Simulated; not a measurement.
# BrGe4Si9, PBE: a self-consistent calculation at fixed positions

Program: an electronic-structure code (development build), plane waves with its own PAW datasets. The cell is a known structure type with other elements put in, then strained and with its atoms displaced. It was generated, and needn't be a real material.

## Input

Lengths are in Å, energies in eV and positions fractional. Keys for the starting density, mixing and convergence are left out.

```yaml
crystal:
  lattice:
    - [4.148828, 6.602495, -0.042617]
    - [4.040874, -6.533386, -0.007527]
    - [6.035064, 0.063565, -4.761067]
  atoms:
    - { symbol: Br, position: [0.007228, 0.999816, 0.999162] }
    - { symbol: Ge, position: [0.299711, 0.691859, 0.001299] }
    - { symbol: Si, position: [0.878229, 0.723206, 0.502315] }
    - { symbol: Si, position: [0.27784, 0.135343, 0.490322] }
    - { symbol: Ge, position: [0.618768, 0.211488, 0.296567] }
    - { symbol: Ge, position: [0.797507, 0.383011, 0.70316] }
    - { symbol: Si, position: [0.730581, 0.229348, 0.009804] }
    - { symbol: Ge, position: [0.982878, 0.013308, 0.499199] }
    - { symbol: Si, position: [0.139241, 0.301321, 0.147875] }
    - { symbol: Si, position: [0.705669, 0.867321, 0.833329] }
    - { symbol: Si, position: [0.455579, 0.075519, 0.842532] }
    - { symbol: Si, position: [0.918255, 0.553678, 0.144498] }
    - { symbol: Si, position: [0.519796, 0.876706, 0.612541] }
    - { symbol: Si, position: [0.135166, 0.512182, 0.361473] }
kpoints:
  mp_grid: { grid: [4, 4, 4], shift: [0.0, 0.0, 0.0] }
magnetization:
  spin_polarized: false
scf:
  occupations: { method: fermi_dirac }
  lower_state_search: "off"
hamiltonian:
  pseudopotentials: { kind: paw }
  xc: pbe
basis:
  ecutwfc: 420
```

## Result

- Free energy: -25645.6571 eV per cell, -1831.8327 eV per atom (its zero depends on the PAW datasets)
- Energy extrapolated to zero smearing: -25645.5424 eV per cell
- Valence electrons: 99
- k-points at the start of the run: 36
- Spin: not polarised

Electrons near each atom are the smooth valence density's integral over a sphere (radii in Å: Br 1.40, Ge 1.40, Si 1.40). The spheres may overlap, only waves up to 11 Å⁻¹ are summed, and the values aren't ionic charges.

| Atom | Electrons |
|---|---|
| Br 1 | 6.00 |
| Ge 2 | 15.01 |
| Si 3 | 3.96 |
| Si 4 | 3.86 |
| Ge 5 | 14.56 |
| Ge 6 | 14.63 |
| Si 7 | 4.49 |
| Ge 8 | 14.88 |
| Si 9 | 4.04 |
| Si 10 | 4.25 |
| Si 11 | 4.04 |
| Si 12 | 4.10 |
| Si 13 | 3.89 |
| Si 14 | 4.13 |

Long-wave Fourier components of the smooth valence density, as its integral over the cell times exp(-iG·r), in electrons:

| h k l | d, Å | Re | Im |
|---|---|---|---|
| 1 -1 0 | 6.567 | -17.8 | -2.85 |
| 1 0 1 | 6.541 | -17.5 | -11.8 |
| 0 1 1 | 6.444 | -17.6 | 11.4 |
| 0 0 1 | 4.724 | -2.37 | -0.41 |
| 1 0 0 | 4.709 | 8.53 | 10.3 |
| 0 1 0 | 4.690 | 7.88 | -10.1 |
| 1 -1 1 | 3.845 | -13.2 | 9.22 |
| 1 -1 -1 | 3.825 | -12.2 | 9.14 |
| 2 -1 1 | 3.806 | 6.37 | -3.50 |
| 1 1 1 | 3.779 | 22.2 | -0.56 |
| 1 -2 -1 | 3.749 | 4.35 | -2.48 |
| 1 1 2 | 3.734 | 3.81 | 1.45 |
| 2 -1 0 | 3.313 | 35.8 | -5.06 |
| 1 0 2 | 3.310 | 16.4 | -28.9 |

This state isn't known to be the ground state.
